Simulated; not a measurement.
# Be4SrSiN4, PBE: a self-consistent calculation at fixed positions

Program: an electronic-structure code (development build), plane waves with its own PAW datasets. The cell is a crystal's, with a point defect. It was generated, and needn't be a real material.

## Input

Lengths are in Å, energies in eV and positions fractional. Keys for the starting density, mixing and convergence are left out.

```yaml
crystal:
  lattice:
    - [-2.598869, 2.549319, 3.48526]
    - [2.640755, -2.600112, 3.554253]
    - [2.618077, 2.61932, -3.523072]
  atoms:
    - { symbol: Be, position: [0.877539, 0.388359, 0.261801] }
    - { symbol: Be, position: [0.353294, 0.131835, 0.493639] }
    - { symbol: Be, position: [0.111018, 0.630667, 0.740953] }
    - { symbol: Be, position: [0.623716, 0.856864, 0.480365] }
    - { symbol: Sr, position: [0.247454, 0.226855, 0.977995] }
    - { symbol: Si, position: [0.763024, 0.76014, 0.006752] }
    - { symbol: "N", position: [0.335109, 0.816378, 0.159583] }
    - { symbol: "N", position: [0.80793, 0.643633, 0.492148] }
    - { symbol: "N", position: [0.681649, 0.171601, 0.829508] }
    - { symbol: "N", position: [0.16962, 0.332102, 0.499809] }
kpoints:
  mp_grid: { grid: [4, 4, 5], shift: [0.5, 0.0, 0.5] }
magnetization:
  spin_polarized: false
scf:
  occupations: { method: fermi_dirac }
  lower_state_search: "off"
hamiltonian:
  pseudopotentials: { kind: paw }
  xc: pbe
total_charge: -1
basis:
  ecutwfc: 420
```

## Result

- Free energy: -6079.5600 eV per cell, -607.9560 eV per atom (its zero depends on the PAW datasets)
- Energy extrapolated to zero smearing: -6079.5238 eV per cell
- Valence electrons: 43
- k-points at the start of the run: 40
- Spin: not polarised

Electrons near each atom are the smooth valence density's integral over a sphere (radii in Å: Be 1.31, Sr 1.40, Si 1.40, N 1.02). The spheres may overlap, only waves up to 11 Å⁻¹ are summed, and the values aren't ionic charges.

| Atom | Electrons |
|---|---|
| Be 1 | 5.05 |
| Be 2 | 4.86 |
| Be 3 | 5.08 |
| Be 4 | 5.18 |
| Sr 5 | 8.40 |
| Si 6 | 3.06 |
| N 7 | 5.23 |
| N 8 | 5.39 |
| N 9 | 5.16 |
| N 10 | 5.32 |

Long-wave Fourier components of the smooth valence density, as its integral over the cell times exp(-iG·r), in electrons:

| h k l | d, Å | Re | Im |
|---|---|---|---|
| 0 1 0 | 4.237 | -0.11 | -4.44 |
| 0 1 -1 | 4.195 | 0.09 | -4.21 |
| 1 0 -1 | 4.189 | -0.22 | -4.99 |
| 1 0 0 | 4.137 | 0.08 | -3.97 |
| 0 0 1 | 3.700 | 1.53 | 0.52 |
| 1 -1 0 | 3.672 | 2.04 | -0.23 |
| 1 1 -1 | 3.519 | 12.0 | 0.61 |
| 1 -1 -1 | 2.629 | -2.22 | -0.45 |
| 1 -1 1 | 2.584 | -2.01 | 0.11 |
| 0 2 -1 | 2.565 | -8.71 | -0.37 |
| 1 1 -2 | 2.553 | -8.77 | -0.30 |
| 1 1 0 | 2.547 | -7.60 | -1.57 |
| 2 0 -1 | 2.517 | -7.02 | 1.64 |
| 0 1 1 | 2.232 | 8.40 | -1.98 |

This state isn't known to be the ground state.
